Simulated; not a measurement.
# O5As5MnFe4, a composed functional: a self-consistent calculation at fixed positions

Program: an electronic-structure code (development build), plane waves with its own PAW datasets. The cell is a stack of two films. It was generated, and needn't be a real material.

## Input

Lengths are in Å, energies in eV and positions fractional. Keys for the starting density, mixing and convergence are left out.

```yaml
crystal:
  lattice:
    - [5.814771, -8.8e-05, -0.004529]
    - [5.2e-05, -3.401588, 0.001291]
    - [-0.007936, -0.003868, 10.18181]
  atoms:
    - { symbol: O, position: [0.525368, 0.323118, 0.074729] }
    - { symbol: O, position: [0.519752, 0.815223, 0.262031] }
    - { symbol: O, position: [0.945317, 0.325846, 0.077975] }
    - { symbol: O, position: [0.96616, 0.735055, 0.271642] }
    - { symbol: O, position: [0.25844, 0.847774, 0.104033] }
    - { symbol: As, position: [0.77363, 0.827618, 0.059807] }
    - { symbol: Mn, position: [0.264159, 0.224715, 0.244609] }
    - { symbol: Fe, position: [0.356449, 0.752569, 0.522206] }
    - { symbol: Fe, position: [0.327671, 0.343988, 0.871408] }
    - { symbol: Fe, position: [0.783738, 0.76293, 0.590046] }
    - { symbol: Fe, position: [0.862525, 0.271902, 0.810982] }
    - { symbol: As, position: [0.526922, 0.81708, 0.748832] }
    - { symbol: As, position: [0.129663, 0.306366, 0.663052] }
    - { symbol: As, position: [0.013376, 0.792514, 0.927355] }
    - { symbol: As, position: [0.625868, 0.286566, 0.474799] }
kpoints:
  mp_grid: { grid: [3, 5, 2], shift: [0.5, 0.5, 0.0] }
magnetization:
  spin_polarized: false
scf:
  occupations: { method: fermi_dirac, width: 0.0156 }
  lower_state_search: "off"
hamiltonian:
  pseudopotentials: { kind: paw }
  xc: { exchange: { b88: 0.78, slater: 0.22 }, correlation: pbe }
basis:
  ecutwfc: 420
```

## Result

- Free energy: -48742.9873 eV per cell, -3249.5325 eV per atom (its zero depends on the PAW datasets)
- Energy extrapolated to zero smearing: -48742.9781 eV per cell
- Valence electrons: 184
- k-points at the start of the run: 16
- Spin: not polarised

Electrons near each atom are the smooth valence density's integral over a sphere (radii in Å: O 0.95, As 1.40, Mn 1.40, Fe 1.40). The spheres may overlap, only waves up to 11 Å⁻¹ are summed, and the values aren't ionic charges.

| Atom | Electrons |
|---|---|
| O 1 | 5.40 |
| O 2 | 5.36 |
| O 3 | 5.63 |
| O 4 | 5.29 |
| O 5 | 5.41 |
| As 6 | 14.75 |
| Mn 7 | 14.19 |
| Fe 8 | 15.75 |
| Fe 9 | 15.75 |
| Fe 10 | 16.10 |
| Fe 11 | 16.25 |
| As 12 | 14.37 |
| As 13 | 14.30 |
| As 14 | 15.10 |
| As 15 | 14.29 |

Long-wave Fourier components of the smooth valence density, as its integral over the cell times exp(-iG·r), in electrons:

| h k l | d, Å | Re | Im |
|---|---|---|---|
| 0 0 1 | 10.182 | 6.83 | 26.4 |
| 1 0 0 | 5.815 | -3.22 | 0.83 |
| 0 0 2 | 5.091 | 3.26 | -11.6 |
| 1 0 -1 | 5.053 | 29.1 | -8.06 |
| 1 0 1 | 5.046 | 14.2 | 5.32 |
| 1 0 -2 | 3.833 | -11.0 | 17.2 |
| 1 0 2 | 3.827 | 4.43 | 15.7 |
| 0 1 0 | 3.402 | 0.38 | 4.84 |
| 0 0 3 | 3.394 | -20.6 | 12.3 |
| 0 1 1 | 3.227 | 6.29 | -13.5 |
| 0 1 -1 | 3.226 | 0.60 | 1.68 |
| 1 1 0 | 2.936 | -18.9 | 1.89 |
| 1 -1 0 | 2.936 | 15.3 | 10.4 |
| 1 0 -3 | 2.933 | -4.36 | -10.4 |

This state isn't known to be the ground state.
